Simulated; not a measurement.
# Co2Sb2S2, PBE with spin-orbit coupling: a self-consistent calculation at fixed positions

Program: an electronic-structure code (development build), plane waves with its own PAW datasets. The cell matches entry 9004093 of the Crystallography Open Database, at 0.979 times its volume per atom.

## Input

Lengths are in Å, energies in eV and positions fractional. Keys for the starting density, mixing and convergence are left out.

```yaml
crystal:
  lattice:
    - [4.838413, 0.0, 0.0]
    - [0.0, 5.810465, 0.0]
    - [0.0, 0.0, 3.582392]
  atoms:
    - { symbol: Co, position: [0.2806, 0.0, 0.0], spin: 3, spin_axis: [0.0, 0.0, 1.0] }
    - { symbol: Co, position: [0.7194, 0.5, 0.5], spin: 3, spin_axis: [0.0, 0.0, 1.0] }
    - { symbol: Sb, position: [0.0412, 0.374, 0.0] }
    - { symbol: Sb, position: [0.9588, 0.874, 0.5] }
    - { symbol: S, position: [0.454, 0.6337, 0.0] }
    - { symbol: S, position: [0.546, 0.1337, 0.5] }
kpoints:
  mp_grid: { grid: [4, 3, 5], shift: [0.0, 0.0, 0.5] }
magnetization:
  noncollinear: true
  spin_orbit: true
scf:
  occupations: { method: fermi_dirac, width: 0.1385 }
hamiltonian:
  pseudopotentials: { kind: paw_fr }
  xc: pbe
basis:
  ecutwfc: 420
```

## Result

- Free energy: -25032.8316 eV per cell, -4172.1386 eV per atom (its zero depends on the PAW datasets)
- Energy extrapolated to zero smearing: -25032.7829 eV per cell
- Valence electrons: 76
- k-points at the start of the run: 24
- Spin: spinor wavefunctions, with every site's spin moment under 0.01 μB

Electrons near each atom are the smooth valence density's integral over a sphere (radii in Å: Co 1.39, Sb 1.40, S 1.32). The spheres may overlap, only waves up to 11 Å⁻¹ are summed, and the values aren't ionic charges.

| Atom | Electrons |
|---|---|
| Co 1 | 17.17 |
| Co 2 | 17.17 |
| Sb 3 | 13.27 |
| Sb 4 | 13.27 |
| S 5 | 5.47 |
| S 6 | 5.47 |

Long-wave Fourier components of the smooth valence density, as its integral over the cell times exp(-iG·r), in electrons:

| h k l | d, Å | Re | Im |
|---|---|---|---|
| 1 0 0 | 4.838 | 8.89 | 0.00 |
| 1 1 0 | 3.718 | -2.30 | -22.3 |
| 1 -1 0 | 3.718 | 2.30 | -22.3 |
| 0 1 1 | 3.049 | 9.35 | -8.84 |
| 0 1 -1 | 3.049 | 9.35 | -8.84 |
| 0 2 0 | 2.905 | 24.1 | 12.3 |
| 1 0 1 | 2.879 | 0.00 | -30.1 |
| 1 0 -1 | 2.879 | 0.00 | -30.1 |
| 1 1 1 | 2.580 | -12.4 | -13.3 |
| 1 1 -1 | 2.580 | -12.4 | -13.3 |
| 1 -1 1 | 2.580 | -12.4 | 13.3 |
| 1 -1 -1 | 2.580 | -12.4 | 13.3 |
| 1 2 0 | 2.491 | -4.04 | 17.8 |
| 1 -2 0 | 2.491 | -4.04 | -17.8 |

This state isn't known to be the ground state.
